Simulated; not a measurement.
# Am2Br2O2, a composed functional: a self-consistent calculation at fixed positions

Program: an electronic-structure code (development build), plane waves with its own PAW datasets. The cell matches entry 1530991 of the Crystallography Open Database, at 1.033 times its volume per atom.

## Input

Lengths are in Å, energies in eV and positions fractional. Keys for the starting density, mixing and convergence are left out.

```yaml
crystal:
  lattice:
    - [4.02495, 0.0, 0.0]
    - [0.0, 4.02495, 0.0]
    - [0.0, 0.0, 7.726449]
  atoms:
    - { symbol: Am, position: [0.0, 0.5, 0.1789], spin: 6.0 }
    - { symbol: Am, position: [0.5, 0.0, 0.8211], spin: -6.0 }
    - { symbol: Br, position: [0.0, 0.5, 0.6183], spin: 0.0 }
    - { symbol: Br, position: [0.5, 0.0, 0.3817], spin: 0.0 }
    - { symbol: O, position: [0.0, 0.0, 0.0], spin: 0.0 }
    - { symbol: O, position: [0.5, 0.5, 0.0], spin: 0.0 }
kpoints:
  mp_grid: { grid: [5, 5, 3], shift: [0, 0, 0] }
magnetization:
  spin_polarized: true
scf:
  occupations: { method: fermi_dirac }
hamiltonian:
  pseudopotentials: { kind: paw }
  xc:
    exchange: pbe
    correlation: pbe
    exx: { coeff: 0.357, omega: 0.266 }
basis:
  ecutwfc: 420
```

## Result

- Free energy: -37941.2568 eV per cell, -6323.5428 eV per atom (its zero depends on the PAW datasets)
- Energy extrapolated to zero smearing: -37941.2568 eV per cell
- Valence electrons: 60
- k-points at the start of the run: 12
- Spin: collinear
- Total spin moment of the cell: about 0.0 μB

Electrons near each atom are the smooth valence density's integral over a sphere (radii in Å: Am 1.40, Br 1.40, O 0.95). The spheres may overlap, only waves up to 11 Å⁻¹ are summed, and the values aren't ionic charges. The spin moments are the program's own, from other spheres that don't overlap.

| Atom | Electrons | Spin moment, μB |
|---|---|---|
| Am 1 | 14.14 | 5.57 |
| Am 2 | 14.14 | -5.57 |
| Br 3 | 6.16 | 0.01 |
| Br 4 | 6.16 | -0.01 |
| O 5 | 5.70 | 0.00 |
| O 6 | 5.70 | 0.00 |

Long-wave Fourier components of the smooth valence density, as the integral over the cell of the density times exp(-iG·r), in electrons:

| h k l | d, Å | Re | Im |
|---|---|---|---|
| 0 0 1 | 7.726 | 15.6 | 0.00 |
| 0 0 2 | 3.863 | -2.33 | 0.00 |
| 0 1 1 | 3.570 | 0.00 | 13.1 |
| 0 1 -1 | 3.570 | 0.00 | -13.1 |
| 1 0 1 | 3.570 | 0.00 | -13.1 |
| 1 0 -1 | 3.570 | 0.00 | 13.1 |
| 1 1 0 | 2.846 | -12.6 | 0.00 |
| 1 -1 0 | 2.846 | -12.6 | 0.00 |
| 0 1 2 | 2.787 | 0.00 | 17.3 |
| 0 1 -2 | 2.787 | 0.00 | -17.3 |
| 1 0 2 | 2.787 | 0.00 | -17.3 |
| 1 0 -2 | 2.787 | 0.00 | 17.3 |
| 1 1 1 | 2.671 | 5.28 | 0.00 |
| 1 1 -1 | 2.671 | 5.28 | 0.00 |

This state isn't known to be the ground state. An open f shell has many self-consistent states, and a run often ends in a higher one.
